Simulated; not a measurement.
# Si4Zn4Ba2, a composed functional: a self-consistent calculation at fixed positions

Program: an electronic-structure code (development build), plane waves with its own PAW datasets. The cell is a known structure type with other elements put in, then strained and with its atoms displaced. It was generated, and needn't be a real material.

## Input

Lengths are in Å, energies in eV and positions fractional. Keys for the starting density, mixing and convergence are left out.

```yaml
crystal:
  lattice:
    - [4.426562, -0.021252, 0.017325]
    - [-0.021252, 4.393909, 0.006542]
    - [0.041852, 0.015804, 10.679554]
  atoms:
    - { symbol: Si, position: [0.99527, 0.475753, 0.869513] }
    - { symbol: Si, position: [0.491166, 0.989742, 0.148992] }
    - { symbol: Zn, position: [0.018349, 0.541381, 0.618729] }
    - { symbol: Zn, position: [0.517938, 0.994032, 0.367846] }
    - { symbol: Ba, position: [0.96589, 0.503183, 0.253484] }
    - { symbol: Ba, position: [0.476278, 0.995295, 0.750147] }
    - { symbol: Si, position: [0.996594, 0.982065, 0.484499] }
    - { symbol: Si, position: [0.518181, 0.539723, 0.506323] }
    - { symbol: Zn, position: [0.003298, 0.987495, 0.994371] }
    - { symbol: Zn, position: [0.525666, 0.481359, 0.98581] }
kpoints:
  mp_grid: { grid: [4, 4, 2], shift: [0.5, 0.5, 0.5] }
magnetization:
  spin_polarized: false
scf:
  occupations: { method: fermi_dirac }
  lower_state_search: "off"
hamiltonian:
  pseudopotentials: { kind: paw }
  xc:
    exchange: { pbe: { weight: 1.0, kappa: 0.841, mu: 0.2393 } }
    correlation: pbesol
basis:
  ecutwfc: 420
```

## Result

- Free energy: -27863.4064 eV per cell, -2786.3406 eV per atom (its zero depends on the PAW datasets)
- Energy extrapolated to zero smearing: -27863.3586 eV per cell
- Valence electrons: 84
- k-points at the start of the run: 16
- Spin: not polarised

Electrons near each atom are the smooth valence density's integral over a sphere (radii in Å: Si 1.40, Zn 1.40, Ba 1.40). The spheres may overlap, only waves up to 11 Å⁻¹ are summed, and the values aren't ionic charges.

| Atom | Electrons |
|---|---|
| Si 1 | 3.34 |
| Si 2 | 3.23 |
| Zn 3 | 11.44 |
| Zn 4 | 11.56 |
| Ba 5 | 7.47 |
| Ba 6 | 7.43 |
| Si 7 | 3.24 |
| Si 8 | 3.23 |
| Zn 9 | 11.25 |
| Zn 10 | 11.27 |

Long-wave Fourier components of the smooth valence density, as its integral over the cell times exp(-iG·r), in electrons:

| h k l | d, Å | Re | Im |
|---|---|---|---|
| 0 0 1 | 10.679 | 4.02 | 0.25 |
| 0 0 2 | 5.340 | 11.4 | 3.30 |
| 1 0 0 | 4.426 | 0.08 | 1.99 |
| 0 1 0 | 4.394 | 0.42 | 3.46 |
| 1 0 1 | 4.100 | 2.90 | 6.70 |
| 1 0 -1 | 4.078 | -3.60 | -4.49 |
| 0 1 1 | 4.068 | -0.73 | -10.2 |
| 0 1 -1 | 4.059 | 1.40 | 3.55 |
| 0 0 3 | 3.560 | 25.3 | 5.31 |
| 1 0 2 | 3.421 | -0.34 | -14.2 |
| 0 1 2 | 3.398 | 0.79 | 14.1 |
| 1 0 -2 | 3.395 | 4.57 | 16.2 |
| 0 1 -2 | 3.388 | -4.10 | -13.9 |
| 1 -1 0 | 3.134 | -7.35 | -4.25 |

This state isn't known to be the ground state.
